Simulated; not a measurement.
# F4C4H2Li2, r2SCAN: a self-consistent calculation at fixed positions

Program: an electronic-structure code (development build), plane waves with its own PAW datasets. The cell is a known structure type with other elements put in, then strained and with its atoms displaced. It was generated, and needn't be a real material.

## Input

Lengths are in Å, energies in eV and positions fractional. Keys for the starting density, mixing and convergence are left out.

```yaml
crystal:
  lattice:
    - [3.466035, -0.066548, -0.020491]
    - [0.908059, 5.033304, 0.008729]
    - [0.379872, 1.743418, 7.602596]
  atoms:
    - { symbol: F, position: [0.88981, 0.804927, 0.722926] }
    - { symbol: F, position: [0.097563, 0.185348, 0.282643] }
    - { symbol: F, position: [0.607183, 0.263662, 0.642159] }
    - { symbol: F, position: [0.398839, 0.733451, 0.362542] }
    - { symbol: C, position: [0.805711, 0.064951, 0.756796] }
    - { symbol: C, position: [0.182304, 0.952687, 0.242471] }
    - { symbol: C, position: [0.912248, 0.121274, 0.932538] }
    - { symbol: C, position: [0.080883, 0.889666, 0.068988] }
    - { symbol: H, position: [0.847322, 0.31768, 0.945113] }
    - { symbol: H, position: [0.137109, 0.672385, 0.052201] }
    - { symbol: Li, position: [0.449248, 0.692813, 0.62287] }
    - { symbol: Li, position: [0.54522, 0.313706, 0.38024] }
kpoints:
  mp_grid: { grid: [5, 4, 3], shift: [0.5, 0.0, 0.5] }
magnetization:
  spin_polarized: false
scf:
  occupations: { method: fermi_dirac }
  lower_state_search: "off"
hamiltonian:
  pseudopotentials: { kind: paw }
  xc: r2scan
basis:
  ecutwfc: 500
```

## Result

- Free energy: -4679.3032 eV per cell, -389.9419 eV per atom (its zero depends on the PAW datasets)
- Energy extrapolated to zero smearing: -4679.2342 eV per cell
- Valence electrons: 52
- k-points at the start of the run: 31
- Spin: not polarised

Electrons near each atom are the smooth valence density's integral over a sphere (radii in Å: F 0.96, C 1.06, H 0.66, Li 1.40). The spheres may overlap, only waves up to 11 Å⁻¹ are summed, and the values aren't ionic charges.

| Atom | Electrons |
|---|---|
| F 1 | 6.85 |
| F 2 | 6.96 |
| F 3 | 6.94 |
| F 4 | 6.84 |
| C 5 | 5.01 |
| C 6 | 5.08 |
| C 7 | 4.45 |
| C 8 | 4.32 |
| H 9 | 0.96 |
| H 10 | 0.81 |
| Li 11 | 2.93 |
| Li 12 | 2.88 |

Long-wave Fourier components of the smooth valence density, as its integral over the cell times exp(-iG·r), in electrons:

| h k l | d, Å | Re | Im |
|---|---|---|---|
| 0 0 1 | 7.600 | -5.99 | 0.21 |
| 0 1 0 | 4.918 | 12.0 | -0.29 |
| 0 1 1 | 4.637 | 5.07 | -0.56 |
| 0 0 2 | 3.800 | -13.4 | 0.41 |
| 0 1 -1 | 3.758 | 4.87 | 0.18 |
| 1 0 0 | 3.423 | 3.65 | 0.68 |
| 0 1 2 | 3.404 | -6.28 | 0.02 |
| 1 0 1 | 3.123 | -5.23 | -0.17 |
| 1 0 -1 | 3.118 | 27.1 | 0.56 |
| 1 1 0 | 3.037 | 14.6 | -0.39 |
| 1 1 1 | 2.970 | -17.3 | -0.20 |
| 0 1 -2 | 2.723 | -5.01 | 0.14 |
| 1 1 -1 | 2.692 | 13.8 | 0.77 |
| 1 -1 0 | 2.626 | 3.92 | 0.32 |

This state isn't known to be the ground state.
